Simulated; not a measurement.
# SbNi2Li3O6, a composed functional: a self-consistent calculation at fixed positions

Program: an electronic-structure code (development build), plane waves with its own PAW datasets. The cell is strained, with displaced atoms. It was generated, and needn't be a real material.

## Input

Lengths are in Å, energies in eV and positions fractional. Keys for the starting density, mixing and convergence are left out.

```yaml
crystal:
  lattice:
    - [2.622294, 4.358139, 0.116653]
    - [2.74137, -4.426957, 0.055832]
    - [1.637299, -0.056015, -4.79315]
  atoms:
    - { symbol: Sb, position: [0.018262, 0.981179, 0.991019] }
    - { symbol: Ni, position: [0.362519, 0.680934, 0.993844] }
    - { symbol: Ni, position: [0.643108, 0.315179, 0.989325] }
    - { symbol: Li, position: [0.157269, 0.858031, 0.506398] }
    - { symbol: Li, position: [0.794043, 0.128059, 0.501853] }
    - { symbol: Li, position: [0.462751, 0.470006, 0.505675] }
    - { symbol: O, position: [0.761448, 0.755892, 0.758378] }
    - { symbol: O, position: [0.174182, 0.200247, 0.207353] }
    - { symbol: O, position: [0.456976, 0.09783, 0.742268] }
    - { symbol: O, position: [0.881028, 0.598456, 0.231925] }
    - { symbol: O, position: [0.583313, 0.932689, 0.237223] }
    - { symbol: O, position: [0.08474, 0.409787, 0.731435] }
kpoints:
  mp_grid: { grid: [4, 4, 4], shift: [0.0, 0.0, 0.5] }
magnetization:
  spin_polarized: false
scf:
  occupations: { method: methfessel_paxton, width: 0.1139 }
  lower_state_search: "off"
hamiltonian:
  pseudopotentials: { kind: paw }
  xc:
    exchange: { pbe: { weight: 1.0, kappa: 1.271, mu: 0.2483 } }
    correlation: pbesol
basis:
  ecutwfc: 420
```

## Result

- Free energy: -22300.2958 eV per cell, -1858.3580 eV per atom (its zero depends on the PAW datasets)
- Energy extrapolated to zero smearing: -22300.2954 eV per cell
- Valence electrons: 96
- k-points at the start of the run: 32
- Spin: not polarised

Electrons near each atom are the smooth valence density's integral over a sphere (radii in Å: Sb 1.40, Ni 1.38, Li 1.40, O 0.95). The spheres may overlap, only waves up to 11 Å⁻¹ are summed, and the values aren't ionic charges.

| Atom | Electrons |
|---|---|
| Sb 1 | 14.27 |
| Ni 2 | 17.59 |
| Ni 3 | 17.82 |
| Li 4 | 3.26 |
| Li 5 | 3.63 |
| Li 6 | 3.21 |
| O 7 | 5.74 |
| O 8 | 5.91 |
| O 9 | 5.73 |
| O 10 | 5.74 |
| O 11 | 5.67 |
| O 12 | 5.61 |

Long-wave Fourier components of the smooth valence density, as its integral over the cell times exp(-iG·r), in electrons:

| h k l | d, Å | Re | Im |
|---|---|---|---|
| 0 0 1 | 4.843 | 38.1 | 2.72 |
| 0 1 0 | 4.470 | 1.32 | 0.47 |
| 1 -1 0 | 4.391 | -1.97 | -1.74 |
| 1 0 0 | 4.391 | -7.37 | 1.56 |
| 0 1 1 | 3.822 | -0.83 | -0.72 |
| 1 0 1 | 3.735 | -7.68 | -2.78 |
| 1 -1 -1 | 3.277 | -2.28 | -0.68 |
| 1 -1 1 | 3.229 | -2.14 | -3.34 |
| 0 1 -1 | 2.925 | -3.62 | 2.90 |
| 1 0 -1 | 2.919 | -8.07 | 1.41 |
| 1 1 1 | 2.603 | 21.4 | -1.54 |
| 1 -2 0 | 2.566 | 24.7 | -4.04 |
| 1 1 0 | 2.565 | 14.0 | -0.06 |
| 2 -1 0 | 2.520 | 33.3 | -4.09 |

This state isn't known to be the ground state.
